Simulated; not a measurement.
# BaNiY2O5, r2SCAN: a self-consistent calculation at fixed positions

Program: an electronic-structure code (development build), plane waves with its own PAW datasets. The cell is strained, with displaced atoms. It was generated, and needn't be a real material.

## Input

Lengths are in Å, energies in eV and positions fractional. Keys for the starting density, mixing and convergence are left out.

```yaml
crystal:
  lattice:
    - [-0.159899, 5.55349, -0.089002]
    - [3.592411, -0.104346, 0.058542]
    - [1.62818, 2.811953, -5.70069]
  atoms:
    - { symbol: Ba, position: [0.013209, 0.020695, 0.999811] }
    - { symbol: Ni, position: [0.494224, 0.494019, 0.004849] }
    - { symbol: "Y", position: [0.712421, 0.186408, 0.591784] }
    - { symbol: "Y", position: [0.313455, 0.755568, 0.386191] }
    - { symbol: O, position: [0.097367, 0.356514, 0.312687] }
    - { symbol: O, position: [0.593742, 0.348365, 0.307992] }
    - { symbol: O, position: [0.891331, 0.577925, 0.725422] }
    - { symbol: O, position: [0.414058, 0.672898, 0.714422] }
    - { symbol: O, position: [0.537381, 0.006958, 0.981321] }
kpoints:
  mp_grid: { grid: [4, 5, 3], shift: [0.5, 0.5, 0.0] }
magnetization:
  spin_polarized: false
scf:
  occupations: { method: fermi_dirac, width: 0.0176 }
  lower_state_search: "off"
hamiltonian:
  pseudopotentials: { kind: paw }
  xc: r2scan
basis:
  ecutwfc: 500
```

## Result

- Free energy: -22383.9753 eV per cell, -2487.1084 eV per atom (its zero depends on the PAW datasets)
- Energy extrapolated to zero smearing: -22383.9703 eV per cell
- Valence electrons: 80
- k-points at the start of the run: 30
- Spin: not polarised

Electrons near each atom are the smooth valence density's integral over a sphere (radii in Å: Ba 1.40, Ni 1.38, Y 1.40, O 0.95). The spheres may overlap, only waves up to 11 Å⁻¹ are summed, and the values aren't ionic charges.

| Atom | Electrons |
|---|---|
| Ba 1 | 7.44 |
| Ni 2 | 18.50 |
| Y 3 | 9.37 |
| Y 4 | 9.21 |
| O 5 | 5.82 |
| O 6 | 5.77 |
| O 7 | 5.73 |
| O 8 | 5.74 |
| O 9 | 5.90 |

Long-wave Fourier components of the smooth valence density, as its integral over the cell times exp(-iG·r), in electrons:

| h k l | d, Å | Re | Im |
|---|---|---|---|
| 0 0 1 | 5.681 | 9.18 | -0.11 |
| 1 0 1 | 5.043 | -20.6 | 0.04 |
| 1 0 0 | 4.925 | -20.4 | 1.14 |
| 0 1 0 | 3.451 | -15.2 | -2.08 |
| 0 1 1 | 3.391 | -10.8 | 1.57 |
| 1 0 2 | 3.172 | -5.04 | 0.65 |
| 1 -1 0 | 3.093 | -0.09 | 4.26 |
| 1 0 -1 | 3.085 | -4.63 | -0.63 |
| 1 1 1 | 2.936 | 5.39 | -1.11 |
| 0 0 2 | 2.841 | 8.65 | 3.35 |
| 2 0 1 | 2.772 | 12.3 | -0.85 |
| 1 -1 1 | 2.767 | 19.9 | -3.82 |
| 1 -1 -1 | 2.669 | 18.6 | 0.90 |
| 0 1 -1 | 2.645 | 1.92 | -0.43 |

This state isn't known to be the ground state.
